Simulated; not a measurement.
# O6CaBa2W, PBE: a self-consistent calculation at fixed positions

Program: an electronic-structure code (development build), plane waves with its own PAW datasets. The cell is strained, with displaced atoms. It was generated, and needn't be a real material.

## Input

Lengths are in Å, energies in eV and positions fractional. Keys for the starting density, mixing and convergence are left out.

```yaml
crystal:
  lattice:
    - [0.016521, 5.819901, 0.021437]
    - [5.729405, 0.016521, -0.007542]
    - [2.878303, 2.903033, -4.066849]
  atoms:
    - { symbol: O, position: [0.281543, 0.176122, 0.996076] }
    - { symbol: O, position: [0.260117, 0.725912, 0.964251] }
    - { symbol: O, position: [0.722831, 0.771937, 0.980919] }
    - { symbol: O, position: [0.800012, 0.289434, 0.97292] }
    - { symbol: Ca, position: [0.533875, 0.474669, 0.008331] }
    - { symbol: Ba, position: [0.765383, 0.262211, 0.505449] }
    - { symbol: Ba, position: [0.271632, 0.729868, 0.476661] }
    - { symbol: W, position: [0.970597, 0.022137, 0.025105] }
    - { symbol: O, position: [0.212614, 0.236662, 0.577069] }
    - { symbol: O, position: [0.775784, 0.777154, 0.443283] }
kpoints:
  mp_grid: { grid: [4, 4, 5], shift: [0.5, 0.0, 0.0] }
magnetization:
  spin_polarized: false
scf:
  occupations: { method: fermi_dirac }
  lower_state_search: "off"
hamiltonian:
  pseudopotentials: { kind: paw }
  xc: pbe
basis:
  ecutwfc: 420
```

## Result

- Free energy: -27513.5648 eV per cell, -2751.3565 eV per atom (its zero depends on the PAW datasets)
- Energy extrapolated to zero smearing: -27513.5647 eV per cell
- Valence electrons: 80
- k-points at the start of the run: 40
- Spin: not polarised

Electrons near each atom are the smooth valence density's integral over a sphere (radii in Å: O 0.95, Ca 1.40, Ba 1.40, W 1.40). The spheres may overlap, only waves up to 11 Å⁻¹ are summed, and the values aren't ionic charges.

| Atom | Electrons |
|---|---|
| O 1 | 5.75 |
| O 2 | 5.61 |
| O 3 | 5.71 |
| O 4 | 5.93 |
| Ca 5 | 9.61 |
| Ba 6 | 7.44 |
| Ba 7 | 7.47 |
| W 8 | 13.99 |
| O 9 | 5.82 |
| O 10 | 5.90 |

Long-wave Fourier components of the smooth valence density, as the integral over the cell of the density times exp(-iG·r), in electrons:

| h k l | d, Å | Re | Im |
|---|---|---|---|
| 1 0 0 | 4.752 | 3.81 | 3.12 |
| 1 0 1 | 4.719 | 3.50 | 2.07 |
| 0 1 1 | 4.692 | 7.80 | -3.34 |
| 0 1 0 | 4.681 | 3.68 | -1.87 |
| 1 1 1 | 4.095 | 15.7 | -4.81 |
| 0 0 1 | 4.074 | 16.9 | 1.05 |
| 1 -1 0 | 4.071 | 14.0 | 2.64 |
| 2 0 1 | 2.910 | 10.4 | -1.00 |
| 1 1 0 | 2.893 | 9.87 | -3.79 |
| 1 -1 -1 | 2.890 | 9.25 | 0.06 |
| 1 1 2 | 2.883 | 10.3 | -2.77 |
| 1 -1 1 | 2.869 | 8.51 | -3.10 |
| 0 2 1 | 2.865 | 11.2 | -5.87 |
| 2 1 1 | 2.481 | 5.64 | 1.38 |

This state isn't known to be the ground state.
